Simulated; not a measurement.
# Hg4Br3Ag4S4, r2SCAN: a self-consistent calculation at fixed positions

Program: an electronic-structure code (development build), plane waves with its own PAW datasets. The cell is a crystal's, with a point defect. It was generated, and needn't be a real material.

## Input

Lengths are in Å, energies in eV and positions fractional. Keys for the starting density, mixing and convergence are left out.

```yaml
crystal:
  lattice:
    - [9.461329, 0.080552, -0.040457]
    - [0.038915, 4.890082, 0.077676]
    - [-0.039526, 0.157085, 8.97004]
  atoms:
    - { symbol: Hg, position: [0.256882, 0.485363, 0.786571] }
    - { symbol: Hg, position: [0.746199, 0.510161, 0.225344] }
    - { symbol: Br, position: [0.256327, 0.013731, 0.988581] }
    - { symbol: Br, position: [0.242521, 0.986641, 0.500535] }
    - { symbol: Br, position: [0.73851, 0.985538, 0.515858] }
    - { symbol: Ag, position: [0.092571, 0.009181, 0.203349] }
    - { symbol: Ag, position: [0.424436, 0.994404, 0.199463] }
    - { symbol: Ag, position: [0.575156, 0.993844, 0.806957] }
    - { symbol: Ag, position: [0.92903, 0.96547, 0.798544] }
    - { symbol: S, position: [0.984746, 0.531264, 0.746912] }
    - { symbol: S, position: [0.498664, 0.530579, 0.740905] }
    - { symbol: S, position: [0.5028, 0.503197, 0.246549] }
    - { symbol: S, position: [0.004244, 0.50117, 0.250808] }
    - { symbol: Hg, position: [0.003027, 0.504978, 0.512993] }
    - { symbol: Hg, position: [0.491465, 0.487939, 0.495121] }
kpoints:
  mp_grid: { grid: [2, 4, 2], shift: [0.5, 0.5, 0.0] }
magnetization:
  spin_polarized: false
scf:
  occupations: { method: fermi_dirac }
  lower_state_search: "off"
hamiltonian:
  pseudopotentials: { kind: paw }
  xc: r2scan
total_charge: 2
basis:
  ecutwfc: 500
```

## Result

- Free energy: -97744.4216 eV per cell, -6516.2948 eV per atom (its zero depends on the PAW datasets)
- Energy extrapolated to zero smearing: -97744.3005 eV per cell
- Valence electrons: 199
- k-points at the start of the run: 8
- Spin: not polarised

Electrons near each atom are the smooth valence density's integral over a sphere (radii in Å: Hg 1.40, Br 1.40, Ag 1.40, S 1.32). The spheres may overlap, only waves up to 11 Å⁻¹ are summed, and the values aren't ionic charges.

| Atom | Electrons |
|---|---|
| Hg 1 | 18.50 |
| Hg 2 | 18.56 |
| Br 3 | 6.14 |
| Br 4 | 5.98 |
| Br 5 | 5.96 |
| Ag 6 | 17.92 |
| Ag 7 | 17.95 |
| Ag 8 | 17.80 |
| Ag 9 | 17.93 |
| S 10 | 5.63 |
| S 11 | 5.49 |
| S 12 | 5.50 |
| S 13 | 5.30 |
| Hg 14 | 18.81 |
| Hg 15 | 18.78 |

Long-wave Fourier components of the smooth valence density, as its integral over the cell times exp(-iG·r), in electrons:

| h k l | d, Å | Re | Im |
|---|---|---|---|
| 1 0 0 | 9.460 | -2.43 | -9.59 |
| 0 0 1 | 8.966 | -14.6 | 1.50 |
| 1 0 -1 | 6.537 | -4.91 | -8.88 |
| 1 0 1 | 6.478 | 1.76 | -3.27 |
| 0 1 0 | 4.888 | -4.06 | 4.83 |
| 2 0 0 | 4.730 | 37.0 | -0.70 |
| 0 0 2 | 4.483 | -50.2 | 0.71 |
| 1 1 0 | 4.372 | -5.21 | -2.96 |
| 0 1 1 | 4.353 | 36.5 | 0.17 |
| 1 -1 0 | 4.313 | 4.60 | -8.73 |
| 0 1 -1 | 4.232 | 42.5 | 0.62 |
| 2 0 -1 | 4.199 | -17.3 | -3.87 |
| 2 0 1 | 4.168 | -26.0 | 3.05 |
| 1 0 -2 | 4.066 | 3.79 | -1.64 |

This state isn't known to be the ground state.
